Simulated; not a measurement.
# La3Mg3Tl3, a composed functional: a self-consistent calculation at fixed positions

Program: an electronic-structure code (development build), plane waves with its own PAW datasets. The cell is strained, with displaced atoms. It was generated, and needn't be a real material.

## Input

Lengths are in Å, energies in eV and positions fractional. Keys for the starting density, mixing and convergence are left out.

```yaml
crystal:
  lattice:
    - [7.719241, 0.007373, 0.007406]
    - [-3.853235, 6.722981, 0.003072]
    - [0.00453, 0.004785, 4.781978]
  atoms:
    - { symbol: La, position: [0.385585, 0.97537, 0.973805] }
    - { symbol: La, position: [0.58819, 0.606666, 0.985489] }
    - { symbol: La, position: [0.009428, 0.445317, 0.985937] }
    - { symbol: Mg, position: [0.759978, 0.003944, 0.525112] }
    - { symbol: Mg, position: [0.263249, 0.218237, 0.533215] }
    - { symbol: Mg, position: [0.000454, 0.742822, 0.538367] }
    - { symbol: Tl, position: [0.940415, 0.963379, 0.984642] }
    - { symbol: Tl, position: [0.638463, 0.330096, 0.457656] }
    - { symbol: Tl, position: [0.345803, 0.654354, 0.479009] }
kpoints:
  mp_grid: { grid: [3, 3, 4], shift: [0.0, 0.5, 0.0] }
magnetization:
  spin_polarized: false
scf:
  occupations: { method: fermi_dirac }
  lower_state_search: "off"
hamiltonian:
  pseudopotentials: { kind: paw }
  xc: { exchange: { b88: 0.78, slater: 0.22 }, correlation: pbe }
basis:
  ecutwfc: 420
```

## Result

- Free energy: -58578.9278 eV per cell, -6508.7698 eV per atom (its zero depends on the PAW datasets)
- Energy extrapolated to zero smearing: -58578.8556 eV per cell
- Valence electrons: 102
- k-points at the start of the run: 19
- Spin: not polarised

Electrons near each atom are the smooth valence density's integral over a sphere (radii in Å: La 1.40, Mg 1.40, Tl 1.40). The spheres may overlap, only waves up to 11 Å⁻¹ are summed, and the values aren't ionic charges.

| Atom | Electrons |
|---|---|
| La 1 | 8.20 |
| La 2 | 8.31 |
| La 3 | 8.18 |
| Mg 4 | 8.94 |
| Mg 5 | 8.96 |
| Mg 6 | 8.96 |
| Tl 7 | 11.55 |
| Tl 8 | 11.48 |
| Tl 9 | 11.51 |

Long-wave Fourier components of the smooth valence density, as its integral over the cell times exp(-iG·r), in electrons:

| h k l | d, Å | Re | Im |
|---|---|---|---|
| 0 1 0 | 6.727 | 3.18 | 5.80 |
| 1 0 0 | 6.701 | 0.39 | 1.77 |
| 1 -1 0 | 6.690 | 5.00 | -1.17 |
| 0 0 1 | 4.782 | -13.4 | 4.56 |
| 0 1 1 | 3.901 | 2.44 | 9.00 |
| 1 0 1 | 3.897 | 8.87 | 6.89 |
| 0 1 -1 | 3.894 | 6.11 | 0.75 |
| 1 -1 1 | 3.892 | 3.36 | 5.82 |
| 1 -1 -1 | 3.889 | 3.05 | 0.10 |
| 1 0 -1 | 3.888 | 6.29 | -1.33 |
| 1 1 0 | 3.881 | 9.93 | 10.1 |
| 1 -2 0 | 3.874 | 16.9 | 3.74 |
| 2 -1 0 | 3.860 | 4.71 | 1.21 |
| 0 2 0 | 3.363 | 2.30 | -1.37 |

This state isn't known to be the ground state.
